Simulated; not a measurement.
# Rb2Cl6Pt, r2SCAN with spin-orbit coupling: a self-consistent calculation at fixed positions

Program: an electronic-structure code (development build), plane waves with its own PAW datasets. The cell is a known structure type with other elements put in, at an estimated volume. It was generated, and needn't be a real material.

## Input

Lengths are in Å, energies in eV and positions fractional. Keys for the starting density, mixing and convergence are left out.

```yaml
crystal:
  lattice:
    - [0.0, 5.048446, 5.048446]
    - [5.048446, 0.0, 5.048446]
    - [5.048446, 5.048446, 0.0]
  atoms:
    - { symbol: Rb, position: [0.25, 0.25, 0.25] }
    - { symbol: Rb, position: [0.75, 0.75, 0.75] }
    - { symbol: Cl, position: [0.2392, 0.2392, 0.7608] }
    - { symbol: Cl, position: [0.7608, 0.7608, 0.2392] }
    - { symbol: Cl, position: [0.7608, 0.2392, 0.2392] }
    - { symbol: Cl, position: [0.2392, 0.7608, 0.7608] }
    - { symbol: Cl, position: [0.2392, 0.7608, 0.2392] }
    - { symbol: Cl, position: [0.7608, 0.2392, 0.7608] }
    - { symbol: Pt, position: [0.0, 0.0, 0.0] }
kpoints:
  mp_grid: { grid: [3, 3, 3], shift: [0.0, 0.0, 0.0] }
magnetization:
  noncollinear: true
  spin_orbit: true
scf:
  occupations: { method: fermi_dirac }
hamiltonian:
  pseudopotentials: { kind: paw_fr }
  xc: r2scan
basis:
  ecutwfc: 500
```

## Result

- Free energy: -25572.0491 eV per cell, -2841.3388 eV per atom (its zero depends on the PAW datasets)
- Energy extrapolated to zero smearing: -25572.0491 eV per cell
- Valence electrons: 78
- k-points at the start of the run: 4
- Spin: spinor wavefunctions, with every site's spin moment under 0.01 μB

Electrons near each atom are the smooth valence density's integral over a sphere (radii in Å: Rb 1.40, Cl 1.28, Pt 1.40). The spheres may overlap, only waves up to 11 Å⁻¹ are summed, and the values aren't ionic charges.

| Atom | Electrons |
|---|---|
| Rb 1 | 7.44 |
| Rb 2 | 7.44 |
| Cl 3 | 6.19 |
| Cl 4 | 6.19 |
| Cl 5 | 6.19 |
| Cl 6 | 6.19 |
| Cl 7 | 6.19 |
| Cl 8 | 6.19 |
| Pt 9 | 16.83 |

Long-wave Fourier components of the smooth valence density, as its integral over the cell times exp(-iG·r), in electrons:

| h k l | d, Å | Re | Im |
|---|---|---|---|
| 0 0 1 | 5.829 | 17.8 | 0.00 |
| 0 1 0 | 5.829 | 17.8 | 0.00 |
| 1 0 0 | 5.829 | 17.8 | 0.00 |
| 1 1 1 | 5.829 | 17.8 | 0.00 |
| 0 1 1 | 5.048 | 12.7 | 0.00 |
| 1 0 1 | 5.048 | 12.7 | 0.00 |
| 1 1 0 | 5.048 | 12.7 | 0.00 |
| 1 2 1 | 3.570 | 13.7 | 0.00 |
| 2 1 1 | 3.570 | 13.7 | 0.00 |
| 0 1 -1 | 3.570 | 13.7 | 0.00 |
| 1 0 -1 | 3.570 | 13.7 | 0.00 |
| 1 1 2 | 3.570 | 13.7 | 0.00 |
| 1 -1 0 | 3.570 | 13.7 | 0.00 |
| 0 1 2 | 3.044 | 10.3 | 0.00 |

This state isn't known to be the ground state.
